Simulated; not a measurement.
# Si4Pb4, a composed functional: a self-consistent calculation at fixed positions

Program: an electronic-structure code (development build), plane waves with its own PAW datasets. The cell is a known structure type with other elements put in, at an estimated volume. It was generated, and needn't be a real material.

## Input

Lengths are in Å, energies in eV and positions fractional. Keys for the starting density, mixing and convergence are left out.

```yaml
crystal:
  lattice:
    - [5.601753, 0.0, 0.0]
    - [0.0, 5.601753, 0.0]
    - [0.0, 0.0, 5.601753]
  atoms:
    - { symbol: Si, position: [0.84, 0.84, 0.84] }
    - { symbol: Si, position: [0.66, 0.16, 0.34] }
    - { symbol: Si, position: [0.34, 0.66, 0.16] }
    - { symbol: Si, position: [0.16, 0.34, 0.66] }
    - { symbol: Pb, position: [0.14, 0.14, 0.14] }
    - { symbol: Pb, position: [0.36, 0.86, 0.64] }
    - { symbol: Pb, position: [0.64, 0.36, 0.86] }
    - { symbol: Pb, position: [0.86, 0.64, 0.36] }
kpoints:
  mp_grid: { grid: [3, 3, 3], shift: [0.0, 0.0, 0.0] }
magnetization:
  spin_polarized: false
scf:
  occupations: { method: cold, width: 0.0298 }
  lower_state_search: "off"
hamiltonian:
  pseudopotentials: { kind: paw }
  xc: { exchange: r2scan, correlation: pbesol }
basis:
  ecutwfc: 500
```

## Result

- Free energy: -50300.5706 eV per cell, -6287.5713 eV per atom (its zero depends on the PAW datasets)
- Energy extrapolated to zero smearing: -50300.5699 eV per cell
- Valence electrons: 72
- k-points at the start of the run: 4
- Spin: not polarised

Electrons near each atom are the smooth valence density's integral over a sphere (radii in Å: Si 1.40, Pb 1.40). The spheres may overlap, only waves up to 11 Å⁻¹ are summed, and the values aren't ionic charges.

| Atom | Electrons |
|---|---|
| Si 1 | 3.06 |
| Si 2 | 3.06 |
| Si 3 | 3.06 |
| Si 4 | 3.06 |
| Pb 5 | 12.08 |
| Pb 6 | 12.08 |
| Pb 7 | 12.08 |
| Pb 8 | 12.08 |

Long-wave Fourier components of the smooth valence density, as its integral over the cell times exp(-iG·r), in electrons:

| h k l | d, Å | Re | Im |
|---|---|---|---|
| 0 1 1 | 3.961 | 0.00 | -15.2 |
| 0 1 -1 | 3.961 | 0.00 | -15.2 |
| 1 0 1 | 3.961 | 0.00 | -15.2 |
| 1 0 -1 | 3.961 | 0.00 | 15.2 |
| 1 1 0 | 3.961 | 0.00 | -15.2 |
| 1 -1 0 | 3.961 | 0.00 | -15.2 |
| 1 1 1 | 3.234 | 9.13 | 11.6 |
| 1 1 -1 | 3.234 | 9.13 | -11.6 |
| 1 -1 1 | 3.234 | 9.13 | -11.6 |
| 1 -1 -1 | 3.234 | 9.13 | 11.6 |
| 0 0 2 | 2.801 | -6.61 | 0.00 |
| 0 2 0 | 2.801 | -6.61 | 0.00 |
| 2 0 0 | 2.801 | -6.61 | 0.00 |
| 0 1 2 | 2.505 | 0.00 | -14.3 |

This state isn't known to be the ground state.
